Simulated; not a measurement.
# Pd2Sn2, PBE with spin-orbit coupling: a self-consistent calculation at fixed positions

Program: an electronic-structure code (development build), plane waves with its own PAW datasets. The cell matches entry 9008908 of the Crystallography Open Database, at 0.987 times its volume per atom.

## Input

Lengths are in Å, energies in eV and positions fractional. Keys for the starting density, mixing and convergence are left out.

```yaml
crystal:
  lattice:
    - [4.35851874, 0.0, 0.0]
    - [-2.17925937, 3.77458873, 0.0]
    - [0.0, 0.0, 5.60196093]
  atoms:
    - { symbol: Pd, position: [0.0, 0.0, 0.0], spin: 1, spin_axis: [1.0, 0.0, 0.0] }
    - { symbol: Pd, position: [0.0, 0.0, 0.5], spin: 1, spin_axis: [1.0, 0.0, 0.0] }
    - { symbol: Sn, position: [0.33333, 0.66667, 0.25] }
    - { symbol: Sn, position: [0.66666, 0.33333, 0.75] }
kpoints:
  mp_grid: { grid: [5, 5, 3], shift: [0.0, 0.0, 0.5] }
magnetization:
  noncollinear: true
  spin_orbit: true
scf:
  occupations: { method: gaussian, width: 0.0391 }
hamiltonian:
  pseudopotentials: { kind: paw_fr }
  xc: pbe
basis:
  ecutwfc: 420
```

## Result

- Free energy: -26004.2573 eV per cell, -6501.0643 eV per atom (its zero depends on the PAW datasets)
- Energy extrapolated to zero smearing: -26004.2555 eV per cell
- Valence electrons: 64
- k-points at the start of the run: 18
- Spin: spinor wavefunctions, with every site's spin moment under 0.01 μB

Electrons near each atom are the smooth valence density's integral over a sphere (radii in Å: Pd 1.40, Sn 1.40). The spheres may overlap, only waves up to 11 Å⁻¹ are summed, and the values aren't ionic charges.

| Atom | Electrons |
|---|---|
| Pd 1 | 17.25 |
| Pd 2 | 17.25 |
| Sn 3 | 12.13 |
| Sn 4 | 12.13 |

Long-wave Fourier components of the smooth valence density, as the integral over the cell of the density times exp(-iG·r), in electrons:

| h k l | d, Å | Re | Im |
|---|---|---|---|
| 0 1 0 | 3.775 | 17.5 | 0.00 |
| 1 0 0 | 3.775 | 17.5 | 0.00 |
| 1 -1 0 | 3.775 | 17.5 | 0.00 |
| 0 1 1 | 3.130 | 14.5 | 0.00 |
| 0 1 -1 | 3.130 | -14.5 | 0.00 |
| 1 0 1 | 3.130 | -14.5 | 0.00 |
| 1 0 -1 | 3.130 | 14.5 | 0.00 |
| 1 -1 1 | 3.130 | 14.5 | 0.00 |
| 1 -1 -1 | 3.130 | -14.5 | 0.00 |
| 0 0 2 | 2.801 | 6.64 | 0.00 |
| 0 1 2 | 2.249 | 23.4 | 0.00 |
| 0 1 -2 | 2.249 | 23.4 | 0.00 |
| 1 0 2 | 2.249 | 23.4 | 0.00 |
| 1 0 -2 | 2.249 | 23.4 | 0.00 |

This state isn't known to be the ground state.
